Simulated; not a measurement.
# NiGa, a composed functional: a self-consistent calculation at fixed positions

Program: an electronic-structure code (development build), plane waves with its own PAW datasets. The cell is a known structure type with other elements put in, then strained and with its atoms displaced. It was generated, and needn't be a real material.

## Input

Lengths are in Å, energies in eV and positions fractional. Keys for the starting density, mixing and convergence are left out.

```yaml
crystal:
  lattice:
    - [2.91356, 0.002149, -0.010847]
    - [0.002149, 2.887978, -0.011574]
    - [-0.010847, -0.011574, 2.931846]
  atoms:
    - { symbol: Ni, position: [0.353769, 0.481795, 0.552256] }
    - { symbol: Ga, position: [0.054639, 0.023208, 0.888677] }
kpoints:
  mp_grid: { grid: [4, 4, 4], shift: [0, 0, 0] }
magnetization:
  spin_polarized: false
scf:
  occupations: { method: fermi_dirac, width: 0.0149 }
hamiltonian:
  pseudopotentials: { kind: paw }
  xc:
    exchange: pbe
    correlation: pbe
    exx: { coeff: 0.157, omega: 0.22 }
basis:
  ecutwfc: 420
```

## Result

The hybrid ran on the mesh above. Its free energy and density were then corrected to a 6×6×6 mesh, by adding the change that a PBE run showed between the two meshes.

- Free energy: -9620.1791 eV per cell, -4810.0895 eV per atom (its zero depends on the PAW datasets)
- Valence electrons: 31
- k-points at the start of the run: 36
- Spin: not polarised

Electrons near each atom are the smooth valence density's integral over a sphere (radii in Å: Ni 1.38, Ga 1.40). The spheres may overlap, only waves up to 11 Å⁻¹ are summed, and the values aren't ionic charges.

| Atom | Electrons |
|---|---|
| Ni 1 | 18.54 |
| Ga 2 | 13.25 |

Long-wave Fourier components of the smooth valence density, as its integral over the cell times exp(-iG·r), in electrons:

| h k l | d, Å | Re | Im |
|---|---|---|---|
| 0 0 1 | 2.932 | -5.98 | 10.2 |
| 1 0 0 | 2.913 | 0.26 | -13.8 |
| 0 1 0 | 2.888 | -4.59 | -2.85 |
| 1 0 -1 | 2.074 | 6.90 | 4.11 |
| 0 1 -1 | 2.066 | 14.4 | -0.66 |
| 1 0 1 | 2.059 | 15.6 | 8.47 |
| 1 1 0 | 2.053 | 11.7 | 5.89 |
| 1 -1 0 | 2.050 | 14.3 | 6.33 |
| 0 1 1 | 2.049 | 16.4 | 1.42 |
| 1 1 -1 | 1.690 | 0.38 | -14.4 |
| 1 -1 1 | 1.680 | -2.72 | -1.23 |
| 1 -1 -1 | 1.679 | -0.06 | -12.8 |
| 1 1 1 | 1.673 | -0.96 | -4.54 |
| 0 0 2 | 1.466 | 6.92 | 0.50 |

This state isn't known to be the ground state.
